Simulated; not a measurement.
# Li4O8W2, r2SCAN: a self-consistent calculation at fixed positions

Program: an electronic-structure code (development build), plane waves with its own PAW datasets. The cell is disordered. It was generated, and needn't be a real material.

## Input

Lengths are in Å, energies in eV and positions fractional. Keys for the starting density, mixing and convergence are left out.

```yaml
crystal:
  lattice:
    - [5.459143, 0.105214, 0.670688]
    - [0.993779, 6.258474, -0.15593]
    - [-0.468409, 0.541925, 4.702078]
  atoms:
    - { symbol: Li, position: [0.492834, 0.62311, 0.931149] }
    - { symbol: Li, position: [0.054621, 0.561843, 0.998515] }
    - { symbol: Li, position: [0.334538, 0.719382, 0.410085] }
    - { symbol: Li, position: [0.799434, 0.329803, 0.781883] }
    - { symbol: O, position: [0.030456, 0.07416, 0.604784] }
    - { symbol: O, position: [0.180839, 0.849423, 0.787612] }
    - { symbol: O, position: [0.263929, 0.088789, 0.353517] }
    - { symbol: O, position: [0.439589, 0.401965, 0.602693] }
    - { symbol: O, position: [0.245925, 0.119173, 0.927782] }
    - { symbol: O, position: [0.800419, 0.625014, 0.520815] }
    - { symbol: O, position: [0.482648, 0.254183, 0.267942] }
    - { symbol: O, position: [0.168325, 0.304199, 0.638249] }
    - { symbol: W, position: [0.919265, 0.975452, 0.160962] }
    - { symbol: W, position: [0.598656, 0.988079, 0.660809] }
kpoints:
  mp_grid: { grid: [4, 3, 4], shift: [0.5, 0.5, 0.5] }
magnetization:
  spin_polarized: false
scf:
  occupations: { method: fermi_dirac }
  lower_state_search: "off"
hamiltonian:
  pseudopotentials: { kind: paw }
  xc: r2scan
basis:
  ecutwfc: 500
```

## Result

- Free energy: -26134.4123 eV per cell, -1866.7437 eV per atom (its zero depends on the PAW datasets)
- Energy extrapolated to zero smearing: -26134.2827 eV per cell
- Valence electrons: 88
- k-points at the start of the run: 24
- Spin: not polarised

Electrons near each atom are the smooth valence density's integral over a sphere (radii in Å: Li 1.40, O 0.95, W 1.40). The spheres may overlap, only waves up to 11 Å⁻¹ are summed, and the values aren't ionic charges.

| Atom | Electrons |
|---|---|
| Li 1 | 2.75 |
| Li 2 | 2.55 |
| Li 3 | 2.86 |
| Li 4 | 3.11 |
| O 5 | 5.54 |
| O 6 | 5.55 |
| O 7 | 5.49 |
| O 8 | 5.47 |
| O 9 | 5.47 |
| O 10 | 5.41 |
| O 11 | 5.38 |
| O 12 | 5.43 |
| W 13 | 11.96 |
| W 14 | 11.91 |

Long-wave Fourier components of the smooth valence density, as its integral over the cell times exp(-iG·r), in electrons:

| h k l | d, Å | Re | Im |
|---|---|---|---|
| 0 1 0 | 6.230 | 24.0 | -9.01 |
| 1 0 0 | 5.419 | 1.22 | -7.56 |
| 0 0 1 | 4.743 | -12.1 | 11.2 |
| 1 1 0 | 4.484 | -1.77 | 3.42 |
| 0 1 1 | 3.907 | 2.44 | 2.11 |
| 1 -1 0 | 3.783 | 16.0 | -6.34 |
| 0 1 -1 | 3.654 | 3.56 | 5.46 |
| 1 0 1 | 3.592 | 9.69 | -4.27 |
| 1 0 -1 | 3.547 | 4.03 | 1.07 |
| 1 1 1 | 3.362 | 14.3 | -3.58 |
| 1 1 -1 | 3.164 | 1.11 | 5.48 |
| 0 2 0 | 3.115 | 10.1 | -3.84 |
| 1 -1 -1 | 3.006 | 3.12 | 6.31 |
| 1 2 0 | 2.924 | 3.69 | 5.70 |

This state isn't known to be the ground state.
